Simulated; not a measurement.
# Y2Ge2Ti2, LDA: a self-consistent calculation at fixed positions

Program: an electronic-structure code (development build), plane waves with its own PAW datasets. The cell is strained, with displaced atoms. It was generated, and needn't be a real material.

## Input

Lengths are in Å, energies in eV and positions fractional. Keys for the starting density, mixing and convergence are left out.

```yaml
crystal:
  lattice:
    - [4.053442, -0.044691, 0.041097]
    - [-0.044691, 3.775177, -0.018209]
    - [0.077444, -0.034312, 7.228036]
  atoms:
    - { symbol: "Y", position: [0.261458, 0.232404, 0.648925] }
    - { symbol: "Y", position: [0.731268, 0.755049, 0.346123] }
    - { symbol: Ge, position: [0.223791, 0.221903, 0.244653] }
    - { symbol: Ge, position: [0.7269, 0.760433, 0.7231] }
    - { symbol: Ti, position: [0.758443, 0.24943, 0.985801] }
    - { symbol: Ti, position: [0.268091, 0.728187, 0.001932] }
kpoints:
  mp_grid: { grid: [5, 5, 3], shift: [0.0, 0.5, 0.5] }
magnetization:
  spin_polarized: false
scf:
  occupations: { method: fermi_dirac }
  lower_state_search: "off"
hamiltonian:
  pseudopotentials: { kind: paw }
  xc: lda
basis:
  ecutwfc: 420
```

## Result

- Free energy: -20827.1312 eV per cell, -3471.1885 eV per atom (its zero depends on the PAW datasets)
- Energy extrapolated to zero smearing: -20827.0228 eV per cell
- Valence electrons: 74
- k-points at the start of the run: 38
- Spin: not polarised

Electrons near each atom are the smooth valence density's integral over a sphere (radii in Å: Y 1.40, Ge 1.40, Ti 1.40). The spheres may overlap, only waves up to 11 Å⁻¹ are summed, and the values aren't ionic charges.

| Atom | Electrons |
|---|---|
| Y 1 | 9.12 |
| Y 2 | 9.10 |
| Ge 3 | 13.39 |
| Ge 4 | 13.40 |
| Ti 5 | 11.07 |
| Ti 6 | 11.11 |

Long-wave Fourier components of the smooth valence density, as its integral over the cell times exp(-iG·r), in electrons:

| h k l | d, Å | Re | Im |
|---|---|---|---|
| 0 0 1 | 7.227 | 8.98 | 0.49 |
| 1 0 0 | 4.052 | -1.67 | 0.05 |
| 0 1 0 | 3.774 | 2.47 | 0.12 |
| 0 0 2 | 3.613 | -8.48 | -3.18 |
| 1 0 1 | 3.566 | -11.0 | -4.96 |
| 1 0 -1 | 3.503 | 12.0 | 1.05 |
| 0 1 -1 | 3.358 | 8.23 | -1.24 |
| 0 1 1 | 3.333 | -11.4 | -2.75 |
| 1 -1 0 | 2.794 | 14.6 | 3.79 |
| 1 1 0 | 2.731 | -13.8 | -4.59 |
| 1 0 2 | 2.725 | -8.02 | 0.34 |
| 1 0 -2 | 2.670 | 7.07 | -0.07 |
| 1 -1 1 | 2.624 | -19.8 | 0.83 |
| 0 1 -2 | 2.622 | 1.38 | 0.76 |

This state isn't known to be the ground state.
